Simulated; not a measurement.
# YS6Ba2Ru, a composed functional: a self-consistent calculation at fixed positions

Program: an electronic-structure code (development build), plane waves with its own PAW datasets. The cell is a known structure type with other elements put in, at an estimated volume. It was generated, and needn't be a real material.

## Input

Lengths are in Å, energies in eV and positions fractional. Keys for the starting density, mixing and convergence are left out.

```yaml
crystal:
  lattice:
    - [3.414673, 3.472929, 4.876715]
    - [3.418294, -3.449119, 4.876715]
    - [6.889144, 0.0, 0.0]
  atoms:
    - { symbol: "Y", position: [0.5, 0.5, 0.0] }
    - { symbol: S, position: [0.207, 0.749, 0.296] }
    - { symbol: S, position: [0.793, 0.251, 0.704] }
    - { symbol: S, position: [0.803, 0.247, 0.236] }
    - { symbol: S, position: [0.197, 0.753, 0.764] }
    - { symbol: Ba, position: [0.752, 0.74, 0.258] }
    - { symbol: Ba, position: [0.248, 0.26, 0.742] }
    - { symbol: Ru, position: [0.0, 0.0, 0.5] }
    - { symbol: S, position: [0.262, 0.188, 0.278] }
    - { symbol: S, position: [0.738, 0.812, 0.722] }
kpoints:
  mp_grid: { grid: [3, 3, 3], shift: [0.5, 0.5, 0.5] }
magnetization:
  spin_polarized: false
scf:
  occupations: { method: cold, width: 0.2166 }
  lower_state_search: "off"
hamiltonian:
  pseudopotentials: { kind: paw }
  xc: { exchange: r2scan, correlation: pbe }
basis:
  ecutwfc: 500
```

## Result

- Free energy: -27127.4703 eV per cell, -2712.7470 eV per atom (its zero depends on the PAW datasets)
- Energy extrapolated to zero smearing: -27127.4450 eV per cell
- Valence electrons: 83
- k-points at the start of the run: 14
- Spin: not polarised

Electrons near each atom are the smooth valence density's integral over a sphere (radii in Å: Y 1.40, S 1.32, Ba 1.40, Ru 1.40). The spheres may overlap, only waves up to 11 Å⁻¹ are summed, and the values aren't ionic charges.

| Atom | Electrons |
|---|---|
| Y 1 | 8.87 |
| S 2 | 5.53 |
| S 3 | 5.53 |
| S 4 | 5.51 |
| S 5 | 5.51 |
| Ba 6 | 7.31 |
| Ba 7 | 7.31 |
| Ru 8 | 15.84 |
| S 9 | 5.53 |
| S 10 | 5.53 |

Long-wave Fourier components of the smooth valence density, as its integral over the cell times exp(-iG·r), in electrons:

| h k l | d, Å | Re | Im |
|---|---|---|---|
| 1 0 0 | 5.651 | 10.3 | 0.00 |
| 0 0 1 | 5.642 | -9.35 | 0.00 |
| 0 1 0 | 5.638 | 7.96 | 0.00 |
| 1 1 1 | 5.612 | -8.66 | 0.00 |
| 0 1 1 | 4.884 | -17.2 | 0.00 |
| 1 0 1 | 4.882 | -17.1 | 0.00 |
| 1 1 0 | 4.877 | 16.8 | 0.00 |
| 1 0 -1 | 3.461 | -19.0 | 0.00 |
| 1 -1 0 | 3.461 | 18.4 | 0.00 |
| 0 1 -1 | 3.454 | -19.2 | 0.00 |
| 2 1 1 | 3.446 | -19.3 | 0.00 |
| 1 1 2 | 3.445 | 18.7 | 0.00 |
| 1 2 1 | 3.441 | -19.2 | 0.00 |
| 1 -1 -1 | 2.953 | -2.16 | 0.00 |

This state isn't known to be the ground state.
